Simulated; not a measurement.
# Zr2B, PBE: a self-consistent calculation at fixed positions

Program: an electronic-structure code (development build), plane waves with its own PAW datasets. The cell is a known structure type with other elements put in, at an estimated volume. It was generated, and needn't be a real material.

## Input

Lengths are in Å, energies in eV and positions fractional. Keys for the starting density, mixing and convergence are left out.

```yaml
crystal:
  lattice:
    - [0.0, 2.926749, 0.0]
    - [2.926749, 0.0, 0.0]
    - [1.463375, 1.463375, -5.410889]
  atoms:
    - { symbol: Zr, position: [0.33, 0.33, 0.34] }
    - { symbol: Zr, position: [0.67, 0.67, 0.66] }
    - { symbol: B, position: [0.0, 0.0, 0.0] }
kpoints:
  mp_grid: { grid: [6, 6, 4], shift: [0.5, 0.5, 0.0] }
magnetization:
  spin_polarized: false
scf:
  occupations: { method: fermi_dirac, width: 0.0154 }
  lower_state_search: "off"
hamiltonian:
  pseudopotentials: { kind: paw }
  xc: pbe
basis:
  ecutwfc: 420
```

## Result

- Free energy: -8520.8105 eV per cell, -2840.2702 eV per atom (its zero depends on the PAW datasets)
- Energy extrapolated to zero smearing: -8520.8089 eV per cell
- Valence electrons: 27
- k-points at the start of the run: 45
- Spin: not polarised

Electrons near each atom are the smooth valence density's integral over a sphere (radii in Å: Zr 1.40, B 1.15). The spheres may overlap, only waves up to 11 Å⁻¹ are summed, and the values aren't ionic charges.

| Atom | Electrons |
|---|---|
| Zr 1 | 10.58 |
| Zr 2 | 10.58 |
| B 3 | 2.38 |

Long-wave Fourier components of the smooth valence density, as its integral over the cell times exp(-iG·r), in electrons:

| h k l | d, Å | Re | Im |
|---|---|---|---|
| 0 0 1 | 5.411 | -7.82 | 0.00 |
| 0 1 0 | 2.825 | -4.12 | 0.00 |
| 0 1 1 | 2.825 | -4.12 | 0.00 |
| 1 0 0 | 2.825 | -4.12 | 0.00 |
| 1 0 1 | 2.825 | -4.12 | 0.00 |
| 0 0 2 | 2.705 | -3.28 | 0.00 |
| 0 1 2 | 2.273 | 8.67 | 0.00 |
| 0 1 -1 | 2.273 | 8.67 | 0.00 |
| 1 0 2 | 2.273 | 8.67 | 0.00 |
| 1 0 -1 | 2.273 | 8.67 | 0.00 |
| 1 1 1 | 2.070 | 7.12 | 0.00 |
| 1 -1 0 | 2.070 | 7.13 | 0.00 |
| 1 1 0 | 1.933 | -2.72 | 0.00 |
| 1 1 2 | 1.933 | -2.71 | 0.00 |

This state isn't known to be the ground state.
